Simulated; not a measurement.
# Li4Ca2, PBE: a self-consistent calculation at fixed positions

Program: an electronic-structure code (development build), plane waves with its own PAW datasets. The cell matches entry 1536964 of the Crystallography Open Database, at 1.020 times its volume per atom.

## Input

Lengths are in Å, energies in eV and positions fractional. Keys for the starting density, mixing and convergence are left out.

```yaml
crystal:
  lattice:
    - [0.0, 4.457255, 4.457255]
    - [4.457255, 0.0, 4.457255]
    - [4.457255, 4.457255, 0.0]
  atoms:
    - { symbol: Li, position: [0.625, 0.625, 0.625] }
    - { symbol: Li, position: [0.125, 0.625, 0.625] }
    - { symbol: Li, position: [0.625, 0.625, 0.125] }
    - { symbol: Li, position: [0.625, 0.125, 0.625] }
    - { symbol: Ca, position: [0.0, 0.0, 0.0] }
    - { symbol: Ca, position: [0.25, 0.25, 0.25] }
kpoints:
  mp_grid: { grid: [4, 4, 4], shift: [0.0, 0.0, 0.0] }
magnetization:
  spin_polarized: false
scf:
  occupations: { method: fermi_dirac }
  lower_state_search: "off"
hamiltonian:
  pseudopotentials: { kind: paw }
  xc: pbe
basis:
  ecutwfc: 420
```

## Result

- Free energy: -4452.5695 eV per cell, -742.0949 eV per atom (its zero depends on the PAW datasets)
- Energy extrapolated to zero smearing: -4452.4835 eV per cell
- Valence electrons: 32
- k-points at the start of the run: 8
- Spin: not polarised

Electrons near each atom are the smooth valence density's integral over a sphere (radii in Å: Li 1.40, Ca 1.40). The spheres may overlap, only waves up to 11 Å⁻¹ are summed, and the values aren't ionic charges.

| Atom | Electrons |
|---|---|
| Li 1 | 2.46 |
| Li 2 | 2.46 |
| Li 3 | 2.46 |
| Li 4 | 2.46 |
| Ca 5 | 8.30 |
| Ca 6 | 8.30 |

Long-wave Fourier components of the smooth valence density, as its integral over the cell times exp(-iG·r), in electrons:

| h k l | d, Å | Re | Im |
|---|---|---|---|
| 0 0 1 | 5.147 | 4.32 | -4.32 |
| 0 1 0 | 5.147 | 4.32 | -4.32 |
| 1 0 0 | 5.147 | 4.32 | -4.32 |
| 1 1 1 | 5.147 | 4.32 | 4.32 |
| 1 2 1 | 3.152 | 11.5 | 0.00 |
| 2 1 1 | 3.152 | 11.5 | 0.00 |
| 0 1 -1 | 3.152 | 11.5 | 0.00 |
| 1 0 -1 | 3.152 | 11.5 | 0.00 |
| 1 1 2 | 3.152 | 11.5 | 0.00 |
| 1 -1 0 | 3.152 | 11.5 | 0.00 |
| 0 1 2 | 2.688 | 7.48 | 7.48 |
| 0 2 1 | 2.688 | 7.48 | 7.48 |
| 1 0 2 | 2.688 | 7.48 | 7.48 |
| 1 1 -1 | 2.688 | 7.48 | -7.48 |

This state isn't known to be the ground state.
